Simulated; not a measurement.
# BiB2, PBE: a self-consistent calculation at fixed positions

Program: an electronic-structure code (development build), plane waves with its own PAW datasets. The cell is a known structure type with other elements put in, then strained and with its atoms displaced. It was generated, and needn't be a real material.

## Input

Lengths are in Å, energies in eV and positions fractional. Keys for the starting density, mixing and convergence are left out.

```yaml
crystal:
  lattice:
    - [1.668805, 2.89815, 0.041521]
    - [-1.677385, 2.903104, -0.012409]
    - [0.062781, 0.019566, 3.885992]
  atoms:
    - { symbol: Bi, position: [0.957853, 0.023868, 0.006782] }
    - { symbol: B, position: [0.390627, 0.297695, 0.53795] }
    - { symbol: B, position: [0.690167, 0.635957, 0.478498] }
kpoints:
  mp_grid: { grid: [6, 6, 5], shift: [0.0, 0.0, 0.5] }
magnetization:
  spin_polarized: false
scf:
  occupations: { method: gaussian, width: 0.117 }
  lower_state_search: "off"
hamiltonian:
  pseudopotentials: { kind: paw }
  xc: pbe
basis:
  ecutwfc: 420
```

## Result

- Free energy: -12705.3095 eV per cell, -4235.1032 eV per atom (its zero depends on the PAW datasets)
- Energy extrapolated to zero smearing: -12705.3061 eV per cell
- Valence electrons: 21
- k-points at the start of the run: 92
- Spin: not polarised

Electrons near each atom are the smooth valence density's integral over a sphere (radii in Å: Bi 1.40, B 1.15). The spheres may overlap, only waves up to 11 Å⁻¹ are summed, and the values aren't ionic charges.

| Atom | Electrons |
|---|---|
| Bi 1 | 12.94 |
| B 2 | 2.86 |
| B 3 | 2.85 |

Long-wave Fourier components of the smooth valence density, as its integral over the cell times exp(-iG·r), in electrons:

| h k l | d, Å | Re | Im |
|---|---|---|---|
| 0 0 1 | 3.884 | 6.17 | -0.23 |
| 0 1 0 | 2.902 | 6.24 | -1.39 |
| 1 1 0 | 2.901 | 6.43 | 0.92 |
| 1 0 0 | 2.894 | 5.80 | 2.35 |
| 1 0 1 | 2.358 | 6.85 | 0.88 |
| 0 1 -1 | 2.351 | 6.26 | -0.47 |
| 1 1 1 | 2.335 | 6.09 | 0.37 |
| 1 1 -1 | 2.313 | 6.51 | 0.88 |
| 0 1 1 | 2.300 | 6.49 | -0.88 |
| 1 0 -1 | 2.285 | 5.94 | 1.52 |
| 0 0 2 | 1.942 | 4.97 | -0.44 |
| 1 2 0 | 1.676 | 3.14 | -0.07 |
| 1 -1 0 | 1.672 | 2.89 | 1.08 |
| 2 1 0 | 1.672 | 2.92 | 1.03 |

This state isn't known to be the ground state.
